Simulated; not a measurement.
# B2Se, r2SCAN: a self-consistent calculation at fixed positions

Program: an electronic-structure code (development build), plane waves with its own PAW datasets. The cell is a known structure type with other elements put in, at an estimated volume. It was generated, and needn't be a real material.

## Input

Lengths are in Å, energies in eV and positions fractional. Keys for the starting density, mixing and convergence are left out.

```yaml
crystal:
  lattice:
    - [3.354747, 0.0, 0.0]
    - [-1.677373, 2.905298, 0.0]
    - [0.0, 0.0, 3.61019]
  atoms:
    - { symbol: B, position: [0.3333, 0.6667, 0.5] }
    - { symbol: B, position: [0.6666, 0.3333, 0.5] }
    - { symbol: Se, position: [0.0, 0.0, 0.0] }
kpoints:
  mp_grid: { grid: [6, 6, 5], shift: [0.0, 0.0, 0.0] }
magnetization:
  spin_polarized: false
scf:
  occupations: { method: gaussian, width: 0.1314 }
  lower_state_search: "off"
hamiltonian:
  pseudopotentials: { kind: paw }
  xc: r2scan
basis:
  ecutwfc: 500
```

## Result

- Free energy: -5787.2583 eV per cell, -1929.0861 eV per atom (its zero depends on the PAW datasets)
- Energy extrapolated to zero smearing: -5787.2454 eV per cell
- Valence electrons: 22
- k-points at the start of the run: 39
- Spin: not polarised

Electrons near each atom are the smooth valence density's integral over a sphere (radii in Å: B 1.15, Se 1.40). The spheres may overlap, only waves up to 11 Å⁻¹ are summed, and the values aren't ionic charges.

| Atom | Electrons |
|---|---|
| B 1 | 2.63 |
| B 2 | 2.63 |
| Se 3 | 14.91 |

Long-wave Fourier components of the smooth valence density, as its integral over the cell times exp(-iG·r), in electrons:

| h k l | d, Å | Re | Im |
|---|---|---|---|
| 0 0 1 | 3.610 | 8.61 | 0.00 |
| 0 1 0 | 2.905 | 9.36 | 0.00 |
| 1 0 0 | 2.905 | 9.36 | 0.00 |
| 1 -1 0 | 2.905 | 9.36 | 0.00 |
| 0 1 1 | 2.263 | 9.45 | 0.00 |
| 0 1 -1 | 2.263 | 9.45 | 0.00 |
| 1 0 1 | 2.263 | 9.45 | 0.00 |
| 1 0 -1 | 2.263 | 9.45 | 0.00 |
| 1 -1 1 | 2.263 | 9.45 | 0.00 |
| 1 -1 -1 | 2.263 | 9.45 | 0.00 |
| 0 0 2 | 1.805 | 7.79 | 0.00 |
| 1 1 0 | 1.677 | 6.48 | 0.00 |
| 1 -2 0 | 1.677 | 6.48 | 0.00 |
| 2 -1 0 | 1.677 | 6.48 | 0.00 |

This state isn't known to be the ground state.
